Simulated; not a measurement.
# Cd2Na2O4H8, PBE: a self-consistent calculation at fixed positions

Program: an electronic-structure code (development build), plane waves with its own PAW datasets. The cell is a slab in vacuum. It was generated, and needn't be a real material.

## Input

Lengths are in Å, energies in eV and positions fractional. Keys for the starting density, mixing and convergence are left out.

```yaml
crystal:
  lattice:
    - [6.735395, 0.0, 0.0]
    - [-2.240448, -6.360958, 0.0]
    - [0.0, 0.0, 15.265586]
  atoms:
    - { symbol: Cd, position: [0.049159, 0.597366, 0.198618] }
    - { symbol: Cd, position: [0.677934, 0.961191, 0.114953] }
    - { symbol: Na, position: [0.395583, 0.506892, 0.100707] }
    - { symbol: Na, position: [0.332267, 0.057591, 0.215123] }
    - { symbol: O, position: [0.04976, 0.125009, 0.279266] }
    - { symbol: O, position: [0.680861, 0.433049, 0.036313] }
    - { symbol: O, position: [0.516157, 0.404888, 0.226936] }
    - { symbol: O, position: [0.209415, 0.152405, 0.089881] }
    - { symbol: H, position: [0.494456, 0.461604, 0.277741] }
    - { symbol: H, position: [0.23702, 0.097845, 0.037124] }
    - { symbol: H, position: [0.662238, 0.433255, 0.222718] }
    - { symbol: H, position: [0.071296, 0.127649, 0.092139] }
    - { symbol: H, position: [0.942862, 0.036523, 0.242872] }
    - { symbol: H, position: [0.783329, 0.521883, 0.070542] }
    - { symbol: H, position: [0.053299, 0.260893, 0.266979] }
    - { symbol: H, position: [0.674011, 0.301989, 0.048002] }
kpoints:
  mp_grid: { grid: [3, 3, 1], shift: [0.5, 0.5, 0.0] }
magnetization:
  spin_polarized: false
scf:
  occupations: { method: fermi_dirac }
  lower_state_search: "off"
hamiltonian:
  pseudopotentials: { kind: paw }
  xc: pbe
basis:
  ecutwfc: 420
```

## Result

- Free energy: -21877.2992 eV per cell, -1367.3312 eV per atom (its zero depends on the PAW datasets)
- Energy extrapolated to zero smearing: -21877.2131 eV per cell
- Valence electrons: 90
- k-points at the start of the run: 5
- Spin: not polarised

Electrons near each atom are the smooth valence density's integral over a sphere (radii in Å: Cd 1.40, Na 1.40, O 0.95, H 0.66). The spheres may overlap, only waves up to 11 Å⁻¹ are summed, and the values aren't ionic charges.

| Atom | Electrons |
|---|---|
| Cd 1 | 18.68 |
| Cd 2 | 18.68 |
| Na 3 | 8.40 |
| Na 4 | 8.42 |
| O 5 | 6.04 |
| O 6 | 6.12 |
| O 7 | 6.11 |
| O 8 | 6.12 |
| H 9 | 1.25 |
| H 10 | 1.15 |
| H 11 | 1.13 |
| H 12 | 1.29 |
| H 13 | 1.11 |
| H 14 | 1.21 |
| H 15 | 1.17 |
| H 16 | 1.29 |

Long-wave Fourier components of the smooth valence density, as its integral over the cell times exp(-iG·r), in electrons:

| h k l | d, Å | Re | Im |
|---|---|---|---|
| 0 0 1 | 15.266 | 44.1 | -67.0 |
| 0 0 2 | 7.633 | -21.9 | -50.9 |
| 0 1 0 | 6.361 | -1.01 | -5.21 |
| 1 0 0 | 6.353 | -1.39 | -1.66 |
| 0 1 1 | 5.872 | -2.26 | -0.61 |
| 0 1 -1 | 5.872 | 2.02 | -1.73 |
| 1 0 1 | 5.865 | -15.4 | 2.18 |
| 1 0 -1 | 5.865 | -2.58 | 10.1 |
| 1 -1 0 | 5.501 | 1.34 | -0.79 |
| 1 -1 1 | 5.175 | -0.62 | 5.51 |
| 1 -1 -1 | 5.175 | 2.97 | 1.83 |
| 0 0 3 | 5.088 | -25.9 | -4.78 |
| 0 1 2 | 4.886 | 6.25 | -3.55 |
| 0 1 -2 | 4.886 | -1.22 | -0.07 |

This state isn't known to be the ground state.
